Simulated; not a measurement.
# Mn2Se2, PBE +U: a self-consistent calculation at fixed positions

Program: an electronic-structure code (development build), plane waves with its own PAW datasets. The cell is a known structure type with other elements put in, at an estimated volume. It was generated, and needn't be a real material.

## Input

Lengths are in Å, energies in eV and positions fractional. Keys for the starting density, mixing and convergence are left out.

```yaml
crystal:
  lattice:
    - [5.50022858, 2.75011429, 2.75011429]
    - [2.75011429, 5.50022858, 2.75011429]
    - [2.75011429, 2.75011429, 5.50022858]
  atoms:
    - { symbol: Mn, position: [0.0, 0.0, 0.0], spin: 4.5 }
    - { symbol: Mn, position: [0.5, 0.5, 0.5], spin: -4.5 }
    - { symbol: Se, position: [0.25, 0.25, 0.25] }
    - { symbol: Se, position: [0.75, 0.75, 0.75] }
kpoints:
  mp_grid: { grid: [5, 5, 5], shift: [0.0, 0.0, 0.0] }
magnetization:
  spin_polarized: true
scf:
  occupations: { method: fermi_dirac, width: 0.0675 }
hamiltonian:
  pseudopotentials: { kind: paw }
  xc: pbe
  hubbard:
    sites: [{ species: Mn, l: d, u_eff: 1.87 }]
    projectors: all-electron-ortho-atomic
basis:
  ecutwfc: 420
```

## Result

- Free energy: -18736.4826 eV per cell, -4684.1207 eV per atom (its zero depends on the PAW datasets)
- Energy extrapolated to zero smearing: -18736.4826 eV per cell
- Valence electrons: 62
- k-points at the start of the run: 19
- Spin: collinear
- Total spin moment of the cell: about 0.0 μB

Electrons near each atom are the smooth valence density's integral over a sphere (radii in Å: Mn 1.40, Se 1.40). The spheres may overlap, only waves up to 11 Å⁻¹ are summed, and the values aren't ionic charges. The spin moments are the program's own, from other spheres that don't overlap.

| Atom | Electrons | Spin moment, μB |
|---|---|---|
| Mn 1 | 13.80 | 4.39 |
| Mn 2 | 13.80 | -4.39 |
| Se 3 | 15.13 | 0.00 |
| Se 4 | 15.13 | 0.00 |

Long-wave Fourier components of the smooth valence density, as its integral over the cell times exp(-iG·r), in electrons:

| h k l | d, Å | Re | Im |
|---|---|---|---|
| 0 1 1 | 3.176 | -1.40 | 0.00 |
| 1 0 1 | 3.176 | -1.40 | 0.00 |
| 1 1 0 | 3.176 | -1.40 | 0.00 |
| 2 2 2 | 3.176 | -1.39 | 0.00 |
| 1 1 2 | 2.750 | 40.0 | 0.00 |
| 1 2 1 | 2.750 | 40.0 | 0.00 |
| 2 1 1 | 2.750 | 40.0 | 0.00 |
| 2 3 3 | 1.945 | 29.8 | 0.00 |
| 0 1 -1 | 1.945 | 29.8 | 0.00 |
| 1 0 -1 | 1.945 | 29.8 | 0.00 |
| 1 -1 0 | 1.945 | 29.8 | 0.00 |
| 3 2 3 | 1.945 | 29.8 | 0.00 |
| 3 3 2 | 1.945 | 29.8 | 0.00 |
| 3 3 4 | 1.658 | -0.33 | 0.00 |

This state isn't known to be the ground state.
